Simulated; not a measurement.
# F6CrCs2, PBE +U: a self-consistent calculation at fixed positions

Program: an electronic-structure code (development build), plane waves with its own PAW datasets. The cell matches entry 1541456 of the Crystallography Open Database, at 0.995 times its volume per atom.

## Input

Lengths are in Å, energies in eV and positions fractional. Keys for the starting density, mixing and convergence are left out.

```yaml
crystal:
  lattice:
    - [0.0, 4.50297084, 4.50297084]
    - [4.50297084, 0.0, 4.50297084]
    - [4.50297084, 4.50297084, 0.0]
  atoms:
    - { symbol: F, position: [0.808, 0.192, 0.192] }
    - { symbol: F, position: [0.192, 0.808, 0.192] }
    - { symbol: F, position: [0.192, 0.808, 0.808] }
    - { symbol: F, position: [0.808, 0.192, 0.808] }
    - { symbol: F, position: [0.192, 0.192, 0.808] }
    - { symbol: F, position: [0.808, 0.808, 0.192] }
    - { symbol: Cr, position: [0.0, 0.0, 0.0] }
    - { symbol: Cs, position: [0.25, 0.25, 0.25] }
    - { symbol: Cs, position: [0.75, 0.75, 0.75] }
kpoints:
  mp_grid: { grid: [4, 4, 4], shift: [0.0, 0.0, 0.0] }
magnetization:
  spin_polarized: true
scf:
  occupations: { method: fermi_dirac }
hamiltonian:
  pseudopotentials: { kind: paw }
  xc: pbe
  hubbard:
    projectors: all-electron-ortho-atomic
    sites: [{ species: Cr, l: d, u_eff: 2.94 }]
basis:
  ecutwfc: 420
```

## Result

- Free energy: -19574.2422 eV per cell, -2174.9158 eV per atom (its zero depends on the PAW datasets)
- Energy extrapolated to zero smearing: -19574.2415 eV per cell
- Valence electrons: 74
- k-points at the start of the run: 36 (the crystal's symmetry wasn't imposed)
- Spin: collinear
- Total spin moment of the cell: about 2.0 μB

Electrons near each atom are the smooth valence density's integral over a sphere (radii in Å: F 0.96, Cr 1.40, Cs 1.40). The spheres may overlap, only waves up to 11 Å⁻¹ are summed, and the values aren't ionic charges. The spin moments are the program's own, from other spheres that don't overlap.

| Atom | Electrons | Spin moment, μB |
|---|---|---|
| F 1 | 6.78 | 0.01 |
| F 2 | 6.78 | 0.01 |
| F 3 | 6.78 | 0.01 |
| F 4 | 6.78 | 0.01 |
| F 5 | 6.78 | 0.01 |
| F 6 | 6.78 | 0.01 |
| Cr 7 | 17.11 | 1.49 |
| Cs 8 | 6.69 | 0.00 |
| Cs 9 | 6.69 | 0.00 |

Eigenvalues of the Hubbard occupation matrices (spin up; spin down):

- Cr 7 3d: 0.27 0.34 0.34 0.97 0.97; 0.17 0.17 0.21 0.30 0.30

Long-wave Fourier components of the smooth valence density, as its integral over the cell times exp(-iG·r), in electrons:

| h k l | d, Å | Re | Im |
|---|---|---|---|
| 0 0 1 | 5.200 | 25.6 | 0.00 |
| 0 1 0 | 5.200 | 25.6 | 0.00 |
| 1 0 0 | 5.200 | 25.6 | 0.00 |
| 1 1 1 | 5.200 | 25.6 | 0.00 |
| 0 1 1 | 4.503 | 16.5 | 0.00 |
| 1 0 1 | 4.503 | 16.5 | 0.00 |
| 1 1 0 | 4.503 | 16.5 | 0.00 |
| 0 1 -1 | 3.184 | 10.6 | 0.00 |
| 1 0 -1 | 3.184 | 10.6 | 0.00 |
| 1 1 2 | 3.184 | 10.6 | 0.00 |
| 1 2 1 | 3.184 | 10.6 | 0.00 |
| 1 -1 0 | 3.184 | 10.6 | 0.00 |
| 2 1 1 | 3.184 | 10.6 | 0.00 |
| 1 1 -1 | 2.715 | 6.70 | 0.00 |

This state isn't known to be the ground state.
